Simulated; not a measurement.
# Sr2Ni3Se2O4, r2SCAN: a self-consistent calculation at fixed positions

Program: an electronic-structure code (development build), plane waves with its own PAW datasets. The cell is a known structure type with other elements put in, at an estimated volume. It was generated, and needn't be a real material.

## Input

Lengths are in Å, energies in eV and positions fractional. Keys for the starting density, mixing and convergence are left out.

```yaml
crystal:
  lattice:
    - [0.0, 5.421699, 0.0]
    - [5.421699, 0.0, 0.0]
    - [2.71085, 2.71085, -6.249049]
  atoms:
    - { symbol: Sr, position: [0.362, 0.362, 0.276] }
    - { symbol: Sr, position: [0.638, 0.638, 0.724] }
    - { symbol: Ni, position: [0.5, 0.0, 0.0] }
    - { symbol: Ni, position: [0.0, 0.5, 0.0] }
    - { symbol: Ni, position: [0.0, 0.0, 0.0] }
    - { symbol: Se, position: [0.75, 0.25, 0.5] }
    - { symbol: Se, position: [0.25, 0.75, 0.5] }
    - { symbol: O, position: [0.25, 0.25, 0.0] }
    - { symbol: O, position: [0.25, 0.75, 0.0] }
    - { symbol: O, position: [0.75, 0.75, 0.0] }
    - { symbol: O, position: [0.75, 0.25, 0.0] }
kpoints:
  mp_grid: { grid: [4, 4, 3], shift: [0.5, 0.5, 0.5] }
magnetization:
  spin_polarized: false
scf:
  occupations: { method: fermi_dirac, width: 0.0395 }
  lower_state_search: "off"
hamiltonian:
  pseudopotentials: { kind: paw }
  xc: r2scan
total_charge: 2
basis:
  ecutwfc: 500
```

## Result

- Free energy: -37896.9693 eV per cell, -3445.1790 eV per atom (its zero depends on the PAW datasets)
- Energy extrapolated to zero smearing: -37896.9235 eV per cell
- Valence electrons: 128
- k-points at the start of the run: 16
- Spin: not polarised

Electrons near each atom are the smooth valence density's integral over a sphere (radii in Å: Sr 1.40, Ni 1.38, Se 1.40, O 0.95). The spheres may overlap, only waves up to 11 Å⁻¹ are summed, and the values aren't ionic charges.

| Atom | Electrons |
|---|---|
| Sr 1 | 8.06 |
| Sr 2 | 8.06 |
| Ni 3 | 17.98 |
| Ni 4 | 17.98 |
| Ni 5 | 18.00 |
| Se 6 | 14.68 |
| Se 7 | 14.68 |
| O 8 | 5.66 |
| O 9 | 5.66 |
| O 10 | 5.66 |
| O 11 | 5.66 |

Long-wave Fourier components of the smooth valence density, as its integral over the cell times exp(-iG·r), in electrons:

| h k l | d, Å | Re | Im |
|---|---|---|---|
| 0 0 1 | 6.249 | 40.7 | 0.00 |
| 0 1 0 | 4.974 | 6.66 | 0.00 |
| 1 0 0 | 4.974 | 6.66 | 0.00 |
| 0 1 1 | 4.974 | 6.66 | 0.00 |
| 1 0 1 | 4.974 | 6.66 | 0.00 |
| 1 1 1 | 3.834 | -27.7 | 0.00 |
| 1 -1 0 | 3.834 | -27.6 | 0.00 |
| 0 1 2 | 3.303 | 22.8 | 0.00 |
| 0 1 -1 | 3.303 | 22.8 | 0.00 |
| 1 0 2 | 3.303 | 22.8 | 0.00 |
| 1 0 -1 | 3.303 | 22.8 | 0.00 |
| 1 1 0 | 3.268 | 7.27 | 0.00 |
| 1 1 2 | 3.268 | 7.28 | 0.00 |
| 1 -1 1 | 3.268 | 7.28 | 0.00 |

This state isn't known to be the ground state.
